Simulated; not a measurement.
# Sn8Nb4, r2SCAN: a self-consistent calculation at fixed positions

Program: an electronic-structure code (development build), plane waves with its own PAW datasets. The cell is a crystal's, with a point defect. It was generated, and needn't be a real material.

## Input

Lengths are in Å, energies in eV and positions fractional. Keys for the starting density, mixing and convergence are left out.

```yaml
crystal:
  lattice:
    - [-0.013738, 5.638933, -0.002494]
    - [-0.005825, -2.82369, 9.560221]
    - [4.895989, 2.807474, -0.007791]
  atoms:
    - { symbol: Sn, position: [0.429216, 0.840394, 0.986118] }
    - { symbol: Sn, position: [0.589209, 0.163644, 0.000428] }
    - { symbol: Sn, position: [0.82642, 0.679037, 0.512009] }
    - { symbol: Sn, position: [0.696597, 0.323257, 0.496622] }
    - { symbol: Sn, position: [0.805416, 0.995443, 0.353798] }
    - { symbol: Nb, position: [0.182045, 0.008188, 0.669566] }
    - { symbol: Sn, position: [0.428458, 0.485472, 0.157596] }
    - { symbol: Sn, position: [0.075395, 0.498597, 0.840288] }
    - { symbol: Nb, position: [0.128497, 0.249719, 0.031722] }
    - { symbol: Nb, position: [0.856508, 0.740184, 0.002711] }
    - { symbol: Nb, position: [0.146953, 0.271851, 0.502145] }
    - { symbol: Sn, position: [0.382759, 0.754959, 0.494819] }
kpoints:
  mp_grid: { grid: [4, 2, 4], shift: [0.5, 0.5, 0.0] }
magnetization:
  spin_polarized: false
scf:
  occupations: { method: fermi_dirac, width: 0.1058 }
  lower_state_search: "off"
hamiltonian:
  pseudopotentials: { kind: paw }
  xc: r2scan
basis:
  ecutwfc: 500
```

## Result

- Free energy: -66560.7080 eV per cell, -5546.7257 eV per atom (its zero depends on the PAW datasets)
- Energy extrapolated to zero smearing: -66560.5800 eV per cell
- Valence electrons: 164
- k-points at the start of the run: 16
- Spin: not polarised

Electrons near each atom are the smooth valence density's integral over a sphere (radii in Å: Sn 1.40, Nb 1.40). The spheres may overlap, only waves up to 11 Å⁻¹ are summed, and the values aren't ionic charges.

| Atom | Electrons |
|---|---|
| Sn 1 | 12.29 |
| Sn 2 | 12.30 |
| Sn 3 | 12.32 |
| Sn 4 | 12.37 |
| Sn 5 | 12.35 |
| Nb 6 | 11.09 |
| Sn 7 | 12.43 |
| Sn 8 | 12.36 |
| Nb 9 | 11.52 |
| Nb 10 | 11.44 |
| Nb 11 | 11.54 |
| Sn 12 | 12.57 |

Long-wave Fourier components of the smooth valence density, as its integral over the cell times exp(-iG·r), in electrons:

| h k l | d, Å | Re | Im |
|---|---|---|---|
| 0 1 0 | 9.559 | -0.63 | -0.61 |
| 0 0 1 | 4.903 | -0.74 | -0.94 |
| 0 2 0 | 4.779 | -20.9 | 4.37 |
| 1 0 0 | 4.746 | 0.74 | -1.79 |
| 1 -1 0 | 4.745 | 2.85 | 9.77 |
| 1 -1 1 | 4.729 | 8.82 | -11.9 |
| 1 0 1 | 4.724 | 4.65 | 5.35 |
| 0 1 -1 | 4.367 | 1.41 | -1.58 |
| 0 1 1 | 4.358 | -4.59 | -1.86 |
| 1 1 0 | 3.885 | -9.86 | -2.73 |
| 1 -2 0 | 3.883 | -5.95 | 1.94 |
| 1 -2 1 | 3.877 | -1.60 | 2.93 |
| 1 1 1 | 3.869 | -2.10 | 0.89 |
| 0 2 -1 | 3.427 | 2.60 | -3.63 |

This state isn't known to be the ground state.
